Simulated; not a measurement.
# Zn8Cl4N4, PBE: a self-consistent calculation at fixed positions

Program: an electronic-structure code (development build), plane waves with its own PAW datasets. The cell is strained, with displaced atoms. It was generated, and needn't be a real material.

## Input

Lengths are in Å, energies in eV and positions fractional. Keys for the starting density, mixing and convergence are left out.

```yaml
crystal:
  lattice:
    - [6.111325, -0.037776, -0.060278]
    - [-0.045513, 7.303145, -0.00541]
    - [-0.058343, -0.004346, 5.999166]
  atoms:
    - { symbol: Zn, position: [0.377202, 0.341, 0.679688] }
    - { symbol: Zn, position: [0.641212, 0.674815, 0.176139] }
    - { symbol: Zn, position: [0.145779, 0.834623, 0.157164] }
    - { symbol: Zn, position: [0.857136, 0.180167, 0.69353] }
    - { symbol: Zn, position: [0.020605, 0.441597, 0.327714] }
    - { symbol: Zn, position: [0.970459, 0.532801, 0.802782] }
    - { symbol: Zn, position: [0.46562, 0.937818, 0.820917] }
    - { symbol: Zn, position: [0.509348, 0.039463, 0.306036] }
    - { symbol: Cl, position: [0.589128, 0.619827, 0.607946] }
    - { symbol: Cl, position: [0.361696, 0.382674, 0.112303] }
    - { symbol: Cl, position: [0.898647, 0.119965, 0.130583] }
    - { symbol: Cl, position: [0.058067, 0.882021, 0.659016] }
    - { symbol: "N", position: [0.079889, 0.392909, 0.643626] }
    - { symbol: "N", position: [0.880101, 0.622258, 0.111382] }
    - { symbol: "N", position: [0.418413, 0.867636, 0.134665] }
    - { symbol: "N", position: [0.590121, 0.116568, 0.620762] }
kpoints:
  mp_grid: { grid: [3, 3, 3], shift: [0.0, 0.5, 0.5] }
magnetization:
  spin_polarized: false
scf:
  occupations: { method: methfessel_paxton, width: 0.1563 }
  lower_state_search: "off"
hamiltonian:
  pseudopotentials: { kind: paw }
  xc: pbe
basis:
  ecutwfc: 420
```

## Result

- Free energy: -32408.8970 eV per cell, -2025.5561 eV per atom (its zero depends on the PAW datasets)
- Energy extrapolated to zero smearing: -32408.8970 eV per cell
- Valence electrons: 144
- k-points at the start of the run: 14
- Spin: not polarised

Electrons near each atom are the smooth valence density's integral over a sphere (radii in Å: Zn 1.40, Cl 1.28, N 1.02). The spheres may overlap, only waves up to 11 Å⁻¹ are summed, and the values aren't ionic charges.

| Atom | Electrons |
|---|---|
| Zn 1 | 11.51 |
| Zn 2 | 12.42 |
| Zn 3 | 11.78 |
| Zn 4 | 11.85 |
| Zn 5 | 11.43 |
| Zn 6 | 12.40 |
| Zn 7 | 11.48 |
| Zn 8 | 11.92 |
| Cl 9 | 6.23 |
| Cl 10 | 6.22 |
| Cl 11 | 6.21 |
| Cl 12 | 6.21 |
| N 13 | 5.22 |
| N 14 | 5.08 |
| N 15 | 5.22 |
| N 16 | 4.95 |

Long-wave Fourier components of the smooth valence density, as its integral over the cell times exp(-iG·r), in electrons:

| h k l | d, Å | Re | Im |
|---|---|---|---|
| 0 1 0 | 7.303 | -1.36 | 0.56 |
| 1 0 0 | 6.110 | -0.24 | 0.86 |
| 0 0 1 | 5.998 | 2.88 | 2.40 |
| 1 -1 0 | 4.715 | -23.2 | 2.84 |
| 1 1 0 | 4.658 | -23.6 | -4.48 |
| 0 1 -1 | 4.639 | -15.6 | 21.6 |
| 0 1 1 | 4.631 | 22.1 | 15.9 |
| 1 0 -1 | 4.323 | 1.67 | -4.75 |
| 1 0 1 | 4.239 | -0.67 | 0.62 |
| 1 -1 -1 | 3.732 | 5.38 | -5.44 |
| 1 1 -1 | 3.708 | 10.0 | -11.4 |
| 1 -1 1 | 3.682 | -4.31 | -8.31 |
| 0 2 0 | 3.651 | 12.8 | 6.38 |
| 1 1 1 | 3.651 | -7.38 | -4.32 |

This state isn't known to be the ground state.
